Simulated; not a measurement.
# LiAlO2, r2SCAN: a self-consistent calculation at fixed positions

Program: an electronic-structure code (development build), plane waves with its own PAW datasets. The cell is strained, with displaced atoms. It was generated, and needn't be a real material.

## Input

Lengths are in Å, energies in eV and positions fractional. Keys for the starting density, mixing and convergence are left out.

```yaml
crystal:
  lattice:
    - [1.468177, 2.481147, 0.058975]
    - [-1.420425, 2.453577, 0.034461]
    - [0.025566, -1.553618, 4.748863]
  atoms:
    - { symbol: Li, position: [0.024107, 0.940708, 0.96641] }
    - { symbol: Al, position: [0.426978, 0.54783, 0.476507] }
    - { symbol: O, position: [0.175545, 0.321766, 0.679788] }
    - { symbol: O, position: [0.7943, 0.732161, 0.279147] }
kpoints:
  mp_grid: { grid: [7, 7, 4], shift: [0.5, 0.5, 0.5] }
magnetization:
  spin_polarized: false
scf:
  occupations: { method: fermi_dirac }
  lower_state_search: "off"
hamiltonian:
  pseudopotentials: { kind: paw }
  xc: r2scan
basis:
  ecutwfc: 500
```

## Result

- Free energy: -1888.7296 eV per cell, -472.1824 eV per atom (its zero depends on the PAW datasets)
- Energy extrapolated to zero smearing: -1888.7296 eV per cell
- Valence electrons: 18
- k-points at the start of the run: 98
- Spin: not polarised

Electrons near each atom are the smooth valence density's integral over a sphere (radii in Å: Li 1.40, Al 1.40, O 0.95). The spheres may overlap, only waves up to 11 Å⁻¹ are summed, and the values aren't ionic charges.

| Atom | Electrons |
|---|---|
| Li 1 | 3.31 |
| Al 2 | 4.16 |
| O 3 | 5.91 |
| O 4 | 5.91 |

Long-wave Fourier components of the smooth valence density, as the integral over the cell of the density times exp(-iG·r), in electrons:

| h k l | d, Å | Re | Im |
|---|---|---|---|
| 0 0 1 | 4.777 | -2.49 | -0.16 |
| 1 0 0 | 2.489 | 4.49 | -0.07 |
| 0 1 0 | 2.438 | -0.72 | 1.03 |
| 1 1 -1 | 2.415 | 3.25 | -0.34 |
| 0 0 2 | 2.389 | -4.38 | -0.86 |
| 1 1 0 | 2.359 | -5.87 | 0.98 |
| 1 0 -1 | 2.346 | -5.94 | -0.27 |
| 0 1 -1 | 2.333 | -4.25 | 2.06 |
| 1 0 1 | 2.091 | 6.45 | 1.20 |
| 0 1 1 | 2.039 | 7.57 | 0.57 |
| 1 1 -2 | 1.996 | 6.38 | -2.02 |
| 1 1 1 | 1.905 | 3.69 | 0.74 |
| 0 1 -2 | 1.868 | 5.55 | -1.94 |
| 1 0 -2 | 1.859 | 2.69 | -1.03 |

This state isn't known to be the ground state.
